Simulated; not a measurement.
# Ni4ZrZnAlLiSi, r2SCAN: a self-consistent calculation at fixed positions

Program: an electronic-structure code (development build), plane waves with its own PAW datasets. The cell is a stack of two films. It was generated, and needn't be a real material.

## Input

Lengths are in Å, energies in eV and positions fractional. Keys for the starting density, mixing and convergence are left out.

```yaml
crystal:
  lattice:
    - [4.463131, -0.011747, -0.009589]
    - [2.241738, -3.866779, -0.008672]
    - [-0.016788, 0.007839, 7.799871]
  atoms:
    - { symbol: Ni, position: [0.815535, 0.91235, 0.461858] }
    - { symbol: Ni, position: [0.282763, 0.89394, 0.44021] }
    - { symbol: Ni, position: [0.768527, 0.432488, 0.477229] }
    - { symbol: Ni, position: [0.631196, 0.732978, 0.184522] }
    - { symbol: Zr, position: [0.980439, 0.022426, 0.106206] }
    - { symbol: Zn, position: [0.285164, 0.389069, 0.235858] }
    - { symbol: Al, position: [0.654287, 0.093192, 0.713199] }
    - { symbol: Li, position: [0.340586, 0.736023, 0.867374] }
    - { symbol: Si, position: [0.012884, 0.379323, 0.804031] }
kpoints:
  mp_grid: { grid: [5, 5, 3], shift: [0.0, 0.5, 0.5] }
magnetization:
  spin_polarized: true
scf:
  occupations: { method: fermi_dirac }
hamiltonian:
  pseudopotentials: { kind: paw }
  xc: r2scan
basis:
  ecutwfc: 500
```

## Result

- Free energy: -32284.5378 eV per cell, -3587.1709 eV per atom (its zero depends on the PAW datasets)
- Energy extrapolated to zero smearing: -32284.4460 eV per cell
- Valence electrons: 106
- k-points at the start of the run: 38
- Spin: collinear, with every site's spin moment under 0.01 μB

Electrons near each atom are the smooth valence density's integral over a sphere (radii in Å: Ni 1.38, Zr 1.40, Zn 1.40, Al 1.40, Li 1.40, Si 1.40). The spheres may overlap, only waves up to 11 Å⁻¹ are summed, and the values aren't ionic charges.

| Atom | Electrons |
|---|---|
| Ni 1 | 18.32 |
| Ni 2 | 18.14 |
| Ni 3 | 18.00 |
| Ni 4 | 17.88 |
| Zr 5 | 10.10 |
| Zn 6 | 11.44 |
| Al 7 | 2.31 |
| Li 8 | 3.01 |
| Si 9 | 3.20 |

Long-wave Fourier components of the smooth valence density, as its integral over the cell times exp(-iG·r), in electrons:

| h k l | d, Å | Re | Im |
|---|---|---|---|
| 0 0 1 | 7.800 | -31.1 | -39.0 |
| 0 0 2 | 3.900 | 18.4 | 4.07 |
| 1 1 0 | 3.873 | 2.84 | -17.1 |
| 0 1 0 | 3.861 | 8.91 | 19.0 |
| 1 0 0 | 3.855 | -0.07 | 15.7 |
| 1 1 -1 | 3.475 | -1.86 | 0.49 |
| 0 1 -1 | 3.463 | -17.2 | -2.59 |
| 1 1 1 | 3.462 | -11.1 | 13.1 |
| 1 0 -1 | 3.460 | -5.63 | -17.7 |
| 0 1 1 | 3.457 | 4.89 | -5.76 |
| 1 0 1 | 3.452 | -1.36 | -4.74 |
| 1 1 -2 | 2.755 | 16.5 | -16.4 |
| 0 1 -2 | 2.747 | 15.0 | -1.96 |
| 1 0 -2 | 2.745 | 5.17 | 12.7 |

This state isn't known to be the ground state.
